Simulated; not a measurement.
# Pd2Dy2, a composed functional: a self-consistent calculation at fixed positions

Program: an electronic-structure code (development build), plane waves with its own PAW datasets. The cell is a crystal's, with a point defect. It was generated, and needn't be a real material.

## Input

Lengths are in Å, energies in eV and positions fractional. Keys for the starting density, mixing and convergence are left out.

```yaml
crystal:
  lattice:
    - [3.427474, -0.033571, -3.371265]
    - [-0.034162, 3.453714, -0.000591]
    - [3.535157, -0.034754, 3.478948]
  atoms:
    - { symbol: Pd, position: [0.013349, 0.492057, 0.436926] }
    - { symbol: Dy, position: [0.444359, 0.498453, 0.082309] }
    - { symbol: Pd, position: [0.972401, 0.00313, 0.018664] }
    - { symbol: Dy, position: [0.462886, 0.982075, 0.580346] }
kpoints:
  mp_grid: { grid: [4, 5, 4], shift: [0.5, 0.5, 0.5] }
magnetization:
  spin_polarized: false
scf:
  occupations: { method: methfessel_paxton, width: 0.0528 }
  lower_state_search: "off"
hamiltonian:
  pseudopotentials: { kind: paw }
  xc: { exchange: rpbe, correlation: pbe }
basis:
  ecutwfc: 420
```

## Result

- Free energy: -35187.3782 eV per cell, -8796.8446 eV per atom (its zero depends on the PAW datasets)
- Energy extrapolated to zero smearing: -35187.3787 eV per cell
- Valence electrons: 76
- k-points at the start of the run: 40
- Spin: not polarised

Electrons near each atom are the smooth valence density's integral over a sphere (radii in Å: Pd 1.40, Dy 1.40). The spheres may overlap, only waves up to 11 Å⁻¹ are summed, and the values aren't ionic charges.

| Atom | Electrons |
|---|---|
| Pd 1 | 17.31 |
| Dy 2 | 18.18 |
| Pd 3 | 17.27 |
| Dy 4 | 18.10 |

Long-wave Fourier components of the smooth valence density, as the integral over the cell of the density times exp(-iG·r), in electrons:

| h k l | d, Å | Re | Im |
|---|---|---|---|
| 0 0 1 | 4.959 | 0.99 | -7.85 |
| 1 0 0 | 4.807 | -1.18 | -8.03 |
| 1 0 1 | 3.479 | 0.29 | -4.62 |
| 0 1 0 | 3.453 | -0.09 | 0.54 |
| 1 0 -1 | 3.424 | 2.21 | 8.36 |
| 0 1 -1 | 2.853 | 1.10 | -15.9 |
| 1 -1 0 | 2.823 | -0.71 | 6.21 |
| 0 1 1 | 2.815 | -0.83 | 13.8 |
| 1 1 0 | 2.787 | -0.17 | 2.21 |
| 0 0 2 | 2.479 | 27.7 | -13.9 |
| 1 -1 1 | 2.475 | 39.8 | -2.79 |
| 1 -1 -1 | 2.432 | 32.9 | 12.4 |
| 1 1 -1 | 2.431 | 31.7 | 14.8 |
| 1 1 1 | 2.427 | 39.4 | 0.29 |

A later search on this cell and these settings reached a state 2.1 meV per atom lower, so the state above isn't the ground state. Spin polarisation was switched off, and a magnetic state may lie much lower.
